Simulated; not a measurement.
# Sr3TaO6, a composed functional: a self-consistent calculation at fixed positions

Program: an electronic-structure code (development build), plane waves with its own PAW datasets. The cell is a known structure type with other elements put in, at an estimated volume. It was generated, and needn't be a real material.

## Input

Lengths are in Å, energies in eV and positions fractional. Keys for the starting density, mixing and convergence are left out.

```yaml
crystal:
  lattice:
    - [0.0, 4.138024, 4.138024]
    - [4.138024, 0.0, 4.138024]
    - [4.138024, 4.138024, 0.0]
  atoms:
    - { symbol: Sr, position: [0.5, 0.5, 0.5] }
    - { symbol: Ta, position: [0.0, 0.0, 0.0] }
    - { symbol: O, position: [0.75, 0.25, 0.25] }
    - { symbol: O, position: [0.25, 0.75, 0.25] }
    - { symbol: O, position: [0.25, 0.75, 0.75] }
    - { symbol: O, position: [0.75, 0.25, 0.75] }
    - { symbol: O, position: [0.25, 0.25, 0.75] }
    - { symbol: O, position: [0.75, 0.75, 0.25] }
    - { symbol: Sr, position: [0.25, 0.25, 0.25] }
    - { symbol: Sr, position: [0.75, 0.75, 0.75] }
kpoints:
  mp_grid: { grid: [4, 4, 4], shift: [0.0, 0.0, 0.0] }
magnetization:
  spin_polarized: false
scf:
  occupations: { method: fermi_dirac }
  lower_state_search: "off"
hamiltonian:
  pseudopotentials: { kind: paw }
  xc: { exchange: r2scan, correlation: pbe }
basis:
  ecutwfc: 500
```

## Result

- Free energy: -24027.2890 eV per cell, -2402.7289 eV per atom (its zero depends on the PAW datasets)
- Energy extrapolated to zero smearing: -24027.2304 eV per cell
- Valence electrons: 79
- k-points at the start of the run: 8
- Spin: not polarised

Electrons near each atom are the smooth valence density's integral over a sphere (radii in Å: Sr 1.40, Ta 1.40, O 0.95). The spheres may overlap, only waves up to 11 Å⁻¹ are summed, and the values aren't ionic charges.

| Atom | Electrons |
|---|---|
| Sr 1 | 9.20 |
| Ta 2 | 11.39 |
| O 3 | 5.74 |
| O 4 | 5.74 |
| O 5 | 5.74 |
| O 6 | 5.74 |
| O 7 | 5.74 |
| O 8 | 5.74 |
| Sr 9 | 7.93 |
| Sr 10 | 7.93 |

Long-wave Fourier components of the smooth valence density, as its integral over the cell times exp(-iG·r), in electrons:

| h k l | d, Å | Re | Im |
|---|---|---|---|
| 0 0 1 | 4.778 | 2.19 | 0.00 |
| 0 1 0 | 4.778 | 2.19 | 0.00 |
| 1 0 0 | 4.778 | 2.19 | 0.00 |
| 1 1 1 | 4.778 | 2.19 | 0.00 |
| 0 1 1 | 4.138 | 13.1 | 0.00 |
| 1 0 1 | 4.138 | 13.1 | 0.00 |
| 1 1 0 | 4.138 | 13.1 | 0.00 |
| 0 1 -1 | 2.926 | 10.8 | 0.00 |
| 1 0 -1 | 2.926 | 10.8 | 0.00 |
| 1 1 2 | 2.926 | 10.8 | 0.00 |
| 1 2 1 | 2.926 | 10.8 | 0.00 |
| 1 -1 0 | 2.926 | 10.8 | 0.00 |
| 2 1 1 | 2.926 | 10.8 | 0.00 |
| 0 1 2 | 2.495 | 1.35 | 0.00 |

This state isn't known to be the ground state.
